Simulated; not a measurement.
# Mg4Te4, a composed functional: a self-consistent calculation at fixed positions

Program: an electronic-structure code (development build), plane waves with its own PAW datasets. The cell is strained, with displaced atoms. It was generated, and needn't be a real material.

## Input

Lengths are in Å, energies in eV and positions fractional. Keys for the starting density, mixing and convergence are left out.

```yaml
crystal:
  lattice:
    - [6.704311, 3.831983, 0.014769]
    - [-2.249398, 3.857319, 0.019204]
    - [2.22386, 3.878535, 7.261472]
  atoms:
    - { symbol: Mg, position: [0.157542, 0.5134, 0.990291] }
    - { symbol: Mg, position: [0.659313, 0.992567, 0.00091] }
    - { symbol: Mg, position: [0.086677, 0.758393, 0.50155] }
    - { symbol: Mg, position: [0.575989, 0.247187, 0.508641] }
    - { symbol: Te, position: [0.472817, 0.81261, 0.381065] }
    - { symbol: Te, position: [0.98379, 0.305852, 0.391939] }
    - { symbol: Te, position: [0.388385, 0.06377, 0.885318] }
    - { symbol: Te, position: [0.905207, 0.556589, 0.873222] }
kpoints:
  mp_grid: { grid: [2, 3, 2], shift: [0, 0, 0] }
magnetization:
  spin_polarized: false
scf:
  occupations: { method: fermi_dirac }
hamiltonian:
  pseudopotentials: { kind: paw }
  xc:
    exchange: pbe
    correlation: pbe
    exx: { coeff: 0.271, omega: 0.166 }
basis:
  ecutwfc: 420
```

## Result

The hybrid ran on the mesh above. Its free energy and density were then corrected to a 3×4×3 mesh, by adding the change that a PBE run showed between the two meshes.

- Free energy: -35643.2725 eV per cell, -4455.4091 eV per atom (its zero depends on the PAW datasets)
- Valence electrons: 104
- k-points at the start of the run: 8
- Spin: not polarised

Electrons near each atom are the smooth valence density's integral over a sphere (radii in Å: Mg 1.40, Te 1.40). The spheres may overlap, only waves up to 11 Å⁻¹ are summed, and the values aren't ionic charges.

| Atom | Electrons |
|---|---|
| Mg 1 | 9.01 |
| Mg 2 | 8.94 |
| Mg 3 | 9.08 |
| Mg 4 | 8.94 |
| Te 5 | 14.32 |
| Te 6 | 14.29 |
| Te 7 | 14.32 |
| Te 8 | 14.33 |

Long-wave Fourier components of the smooth valence density, as its integral over the cell times exp(-iG·r), in electrons:

| h k l | d, Å | Re | Im |
|---|---|---|---|
| 0 0 1 | 7.244 | -0.92 | 2.04 |
| 1 0 1 | 6.825 | -0.39 | 1.79 |
| 1 0 0 | 6.803 | 0.87 | -2.66 |
| 0 1 1 | 4.277 | 0.62 | -0.74 |
| 0 1 0 | 4.257 | 0.86 | 0.35 |
| 1 0 2 | 4.102 | 3.03 | 0.49 |
| 1 0 -1 | 4.088 | -0.20 | -1.57 |
| 1 -1 0 | 3.880 | -39.1 | -0.41 |
| 2 0 1 | 3.861 | -36.8 | 0.42 |
| 1 1 1 | 3.851 | -39.1 | 0.50 |
| 0 0 2 | 3.622 | 34.7 | 43.4 |
| 1 -1 -1 | 3.428 | -25.8 | -0.26 |
| 1 1 2 | 3.413 | 23.7 | -3.76 |
| 2 0 2 | 3.413 | -20.9 | 0.39 |

This state isn't known to be the ground state.
